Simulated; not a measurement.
# Si4Sr2, r2SCAN: a self-consistent calculation at fixed positions

Program: an electronic-structure code (development build), plane waves with its own PAW datasets. The cell is a known structure type with other elements put in, then strained and with its atoms displaced. It was generated, and needn't be a real material.

## Input

Lengths are in Å, energies in eV and positions fractional. Keys for the starting density, mixing and convergence are left out.

```yaml
crystal:
  lattice:
    - [0.019572, 4.094168, -0.005396]
    - [4.150823, 0.019572, 0.035103]
    - [2.027304, 2.065769, -6.777979]
  atoms:
    - { symbol: Si, position: [0.479903, 0.432129, 0.186352] }
    - { symbol: Si, position: [0.087063, 0.687391, 0.616191] }
    - { symbol: Si, position: [0.393018, 0.824026, 0.333858] }
    - { symbol: Si, position: [0.649626, 0.574064, 0.866021] }
    - { symbol: Sr, position: [0.961521, 0.009571, 0.017752] }
    - { symbol: Sr, position: [0.701688, 0.235495, 0.550566] }
kpoints:
  mp_grid: { grid: [5, 5, 3], shift: [0.0, 0.5, 0.5] }
magnetization:
  spin_polarized: false
scf:
  occupations: { method: fermi_dirac }
  lower_state_search: "off"
hamiltonian:
  pseudopotentials: { kind: paw }
  xc: r2scan
basis:
  ecutwfc: 500
```

## Result

- Free energy: -9664.7618 eV per cell, -1610.7936 eV per atom (its zero depends on the PAW datasets)
- Energy extrapolated to zero smearing: -9664.7376 eV per cell
- Valence electrons: 36
- k-points at the start of the run: 38
- Spin: not polarised

Electrons near each atom are the smooth valence density's integral over a sphere (radii in Å: Si 1.40, Sr 1.40). The spheres may overlap, only waves up to 11 Å⁻¹ are summed, and the values aren't ionic charges.

| Atom | Electrons |
|---|---|
| Si 1 | 3.83 |
| Si 2 | 3.95 |
| Si 3 | 3.96 |
| Si 4 | 3.82 |
| Sr 5 | 8.30 |
| Sr 6 | 8.31 |

Long-wave Fourier components of the smooth valence density, as the integral over the cell of the density times exp(-iG·r), in electrons:

| h k l | d, Å | Re | Im |
|---|---|---|---|
| 0 0 1 | 6.792 | -0.25 | 0.55 |
| 0 1 0 | 3.988 | 3.24 | -2.81 |
| 0 1 1 | 3.950 | 4.61 | 2.05 |
| 1 0 1 | 3.923 | 2.20 | 0.36 |
| 1 0 0 | 3.917 | 1.15 | 6.48 |
| 0 0 2 | 3.396 | 7.74 | -4.13 |
| 0 1 -1 | 3.086 | 2.47 | 3.96 |
| 1 0 2 | 3.041 | 6.64 | 3.09 |
| 0 1 2 | 3.034 | 1.95 | -4.83 |
| 1 0 -1 | 3.033 | 6.94 | -2.74 |
| 1 1 1 | 2.929 | -0.11 | -1.55 |
| 1 -1 0 | 2.901 | -0.01 | -0.52 |
| 1 1 0 | 2.699 | 8.75 | 1.89 |
| 1 -1 1 | 2.681 | 10.1 | 0.18 |

This state isn't known to be the ground state.
